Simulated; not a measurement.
# Ga4Se4, r2SCANh: a self-consistent calculation at fixed positions

Program: an electronic-structure code (development build), plane waves with its own PAW datasets. The cell is strained, with displaced atoms. It was generated, and needn't be a real material.

## Input

Lengths are in Å, energies in eV and positions fractional. Keys for the starting density, mixing and convergence are left out.

```yaml
crystal:
  lattice:
    - [1.75997, 3.086461, 0.040338]
    - [-1.811112, 3.115988, 0.038799]
    - [0.006547, 0.19432, 15.567325]
  atoms:
    - { symbol: Ga, position: [0.967596, 0.992039, 0.088847] }
    - { symbol: Ga, position: [0.995518, 0.964116, 0.923712] }
    - { symbol: Se, position: [0.425202, 0.315117, 0.650973] }
    - { symbol: Se, position: [0.275891, 0.366374, 0.34435] }
    - { symbol: Se, position: [0.748587, 0.618912, 0.1428] }
    - { symbol: Se, position: [0.69357, 0.670378, 0.843407] }
    - { symbol: Ga, position: [0.682137, 0.681358, 0.56727] }
    - { symbol: Ga, position: [0.671009, 0.613214, 0.415004] }
kpoints:
  mp_grid: { grid: [4, 4, 1], shift: [0, 0, 0] }
magnetization:
  spin_polarized: false
scf:
  occupations: { method: fermi_dirac }
hamiltonian:
  pseudopotentials: { kind: paw }
  xc: r2scanh
basis:
  ecutwfc: 500
```

## Result

The hybrid ran on the mesh above. Its free energy and density were then corrected to a 6×6×2 mesh, by adding the change that an r2SCAN run showed between the two meshes.

- Free energy: -37073.0811 eV per cell, -4634.1351 eV per atom (its zero depends on the PAW datasets)
- Valence electrons: 116
- k-points at the start of the run: 10
- Spin: not polarised

Electrons near each atom are the smooth valence density's integral over a sphere (radii in Å: Ga 1.40, Se 1.40). The spheres may overlap, only waves up to 11 Å⁻¹ are summed, and the values aren't ionic charges.

| Atom | Electrons |
|---|---|
| Ga 1 | 12.81 |
| Ga 2 | 12.24 |
| Se 3 | 15.16 |
| Se 4 | 15.35 |
| Se 5 | 15.65 |
| Se 6 | 15.22 |
| Ga 7 | 12.23 |
| Ga 8 | 12.50 |

Long-wave Fourier components of the smooth valence density, as the integral over the cell of the density times exp(-iG·r), in electrons:

| h k l | d, Å | Re | Im |
|---|---|---|---|
| 0 0 1 | 15.564 | 0.09 | -1.55 |
| 0 0 2 | 7.782 | 6.60 | -0.47 |
| 0 0 3 | 5.188 | -1.88 | -2.67 |
| 0 0 4 | 3.891 | -55.2 | -4.60 |
| 0 1 0 | 3.117 | -18.2 | 16.0 |
| 0 0 5 | 3.113 | -4.89 | 6.45 |
| 1 1 0 | 3.100 | -12.7 | -8.32 |
| 1 0 0 | 3.072 | -5.61 | 24.2 |
| 0 1 1 | 3.063 | 22.2 | 15.9 |
| 1 1 1 | 3.055 | 15.4 | -0.09 |
| 0 1 -1 | 3.049 | 25.7 | 4.34 |
| 1 1 -1 | 3.026 | 21.0 | -5.94 |
| 1 0 1 | 3.022 | 24.1 | -0.53 |
| 1 0 -1 | 3.006 | 30.8 | 18.2 |

This state isn't known to be the ground state.
